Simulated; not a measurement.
# I6Cs2Pt, PBE: a self-consistent calculation at fixed positions

Program: an electronic-structure code (development build), plane waves with its own PAW datasets. The cell is strained, with displaced atoms. It was generated, and needn't be a real material.

## Input

Lengths are in Å, energies in eV and positions fractional. Keys for the starting density, mixing and convergence are left out.

```yaml
crystal:
  lattice:
    - [-0.041084, 5.556843, 5.544618]
    - [5.646122, 0.039705, 5.463829]
    - [5.751505, 5.581438, -0.065678]
  atoms:
    - { symbol: I, position: [0.251074, 0.288809, 0.704905] }
    - { symbol: I, position: [0.745581, 0.850927, 0.257151] }
    - { symbol: I, position: [0.732457, 0.251283, 0.240865] }
    - { symbol: I, position: [0.316993, 0.744706, 0.706684] }
    - { symbol: I, position: [0.301375, 0.768021, 0.189378] }
    - { symbol: I, position: [0.767763, 0.258196, 0.749566] }
    - { symbol: Cs, position: [0.269937, 0.299684, 0.258783] }
    - { symbol: Cs, position: [0.69378, 0.777194, 0.722432] }
    - { symbol: Pt, position: [0.995409, 0.00894, 0.001552] }
kpoints:
  mp_grid: { grid: [3, 3, 3], shift: [0.5, 0.0, 0.5] }
magnetization:
  spin_polarized: false
scf:
  occupations: { method: methfessel_paxton, width: 0.0199 }
  lower_state_search: "off"
hamiltonian:
  pseudopotentials: { kind: paw }
  xc: pbe
basis:
  ecutwfc: 420
```

## Result

- Free energy: -68946.2148 eV per cell, -7660.6905 eV per atom (its zero depends on the PAW datasets)
- Energy extrapolated to zero smearing: -68946.2148 eV per cell
- Valence electrons: 138
- k-points at the start of the run: 14
- Spin: not polarised

Electrons near each atom are the smooth valence density's integral over a sphere (radii in Å: I 1.40, Cs 1.40, Pt 1.40). The spheres may overlap, only waves up to 11 Å⁻¹ are summed, and the values aren't ionic charges.

| Atom | Electrons |
|---|---|
| I 1 | 15.07 |
| I 2 | 15.31 |
| I 3 | 15.07 |
| I 4 | 15.08 |
| I 5 | 15.09 |
| I 6 | 15.09 |
| Cs 7 | 6.72 |
| Cs 8 | 6.74 |
| Pt 9 | 17.02 |

Long-wave Fourier components of the smooth valence density, as the integral over the cell of the density times exp(-iG·r), in electrons:

| h k l | d, Å | Re | Im |
|---|---|---|---|
| 0 0 1 | 6.540 | 11.9 | -0.07 |
| 1 0 0 | 6.503 | 1.32 | 1.76 |
| 1 1 1 | 6.441 | 36.7 | -4.14 |
| 0 1 0 | 6.380 | 20.5 | -3.17 |
| 0 1 1 | 5.718 | 28.8 | -9.20 |
| 1 0 1 | 5.549 | 31.4 | 2.93 |
| 1 1 0 | 5.536 | 32.3 | 0.50 |
| 1 0 -1 | 4.030 | -2.00 | 1.63 |
| 1 1 2 | 4.005 | -5.89 | -11.4 |
| 1 -1 0 | 3.959 | -4.49 | 22.1 |
| 1 2 1 | 3.926 | 4.84 | 5.23 |
| 2 1 1 | 3.925 | -2.92 | 11.9 |
| 0 1 -1 | 3.913 | 1.97 | 12.5 |
| 0 1 2 | 3.463 | 15.7 | 5.03 |

This state isn't known to be the ground state.
